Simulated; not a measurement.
# C2NOGeH9, PBE: a self-consistent calculation at fixed positions

Program: an electronic-structure code (development build), plane waves with its own PAW datasets. The system is an isolated atom, molecule or cluster in a periodic box.

## Input

Lengths are in Å, energies in eV and positions fractional. Keys for the starting density, mixing and convergence are left out.

```yaml
crystal:
  lattice:
    - [13.949485, 0.0, 0.0]
    - [0.0, 13.411197, 0.0]
    - [0.0, 0.0, 11.636112]
  atoms:
    - { symbol: C, position: [0.489603146, 0.599441039, 0.552731118] }
    - { symbol: "N", position: [0.55967597, 0.508003827, 0.563115821] }
    - { symbol: O, position: [0.624160604, 0.537655258, 0.470379152] }
    - { symbol: Ge, position: [0.490099102, 0.40179288, 0.508560693] }
    - { symbol: C, position: [0.367509414, 0.435056794, 0.444806163] }
    - { symbol: H, position: [0.464646671, 0.609145257, 0.472403967] }
    - { symbol: H, position: [0.525864413, 0.666472372, 0.590225293] }
    - { symbol: H, position: [0.437941703, 0.584170799, 0.615592834] }
    - { symbol: H, position: [0.679342664, 0.507818407, 0.509038657] }
    - { symbol: H, position: [0.479800664, 0.333527628, 0.609511562] }
    - { symbol: H, position: [0.553186636, 0.341898709, 0.422657052] }
    - { symbol: H, position: [0.337184013, 0.373926713, 0.415892196] }
    - { symbol: H, position: [0.320657336, 0.465677827, 0.50830005] }
    - { symbol: H, position: [0.384021553, 0.499134705, 0.384407166] }
kpoints:
  mp_grid: { grid: [1, 1, 1], shift: [0.0, 0.0, 0.0] }
magnetization:
  spin_polarized: false
scf:
  occupations: { method: fermi_dirac }
  lower_state_search: "off"
hamiltonian:
  pseudopotentials: { kind: paw }
  xc: pbe
basis:
  ecutwfc: 420
```

## Result

- Free energy: -5888.6485 eV per cell, -420.6178 eV per atom (its zero depends on the PAW datasets)
- Energy extrapolated to zero smearing: -5888.6485 eV per cell
- Valence electrons: 42
- k-points at the start of the run: 1
- Spin: not polarised

Electrons near each atom are the smooth valence density's integral over a sphere (radii in Å: C 1.06, N 1.02, O 0.95, Ge 1.40, H 0.66). The spheres may overlap, only waves up to 11 Å⁻¹ are summed, and the values aren't ionic charges.

| Atom | Electrons |
|---|---|
| C 1 | 4.66 |
| N 2 | 5.20 |
| O 3 | 5.89 |
| Ge 4 | 13.93 |
| C 5 | 4.59 |
| H 6 | 0.99 |
| H 7 | 0.84 |
| H 8 | 0.94 |
| H 9 | 1.04 |
| H 10 | 0.72 |
| H 11 | 0.68 |
| H 12 | 1.02 |
| H 13 | 0.90 |
| H 14 | 0.82 |

Long-wave Fourier components of the smooth valence density, as its integral over the cell times exp(-iG·r), in electrons:

| h k l | d, Å | Re | Im |
|---|---|---|---|
| 1 0 0 | 13.950 | -35.8 | 0.35 |
| 0 1 0 | 13.411 | -35.2 | -6.12 |
| 0 0 1 | 11.636 | -38.6 | 1.58 |
| 1 1 0 | 9.668 | 26.6 | 4.68 |
| 1 -1 0 | 9.668 | 32.6 | -6.38 |
| 1 0 1 | 8.935 | 31.8 | -3.11 |
| 1 0 -1 | 8.935 | 34.2 | 1.84 |
| 0 1 1 | 8.789 | 31.0 | 4.81 |
| 0 1 -1 | 8.789 | 33.9 | 6.89 |
| 1 1 1 | 7.436 | -22.3 | -1.82 |
| 1 1 -1 | 7.436 | -26.8 | -6.75 |
| 1 -1 1 | 7.436 | -30.1 | 7.59 |
| 1 -1 -1 | 7.436 | -30.1 | 5.22 |
| 2 0 0 | 6.975 | 22.0 | -1.23 |

This state isn't known to be the ground state.
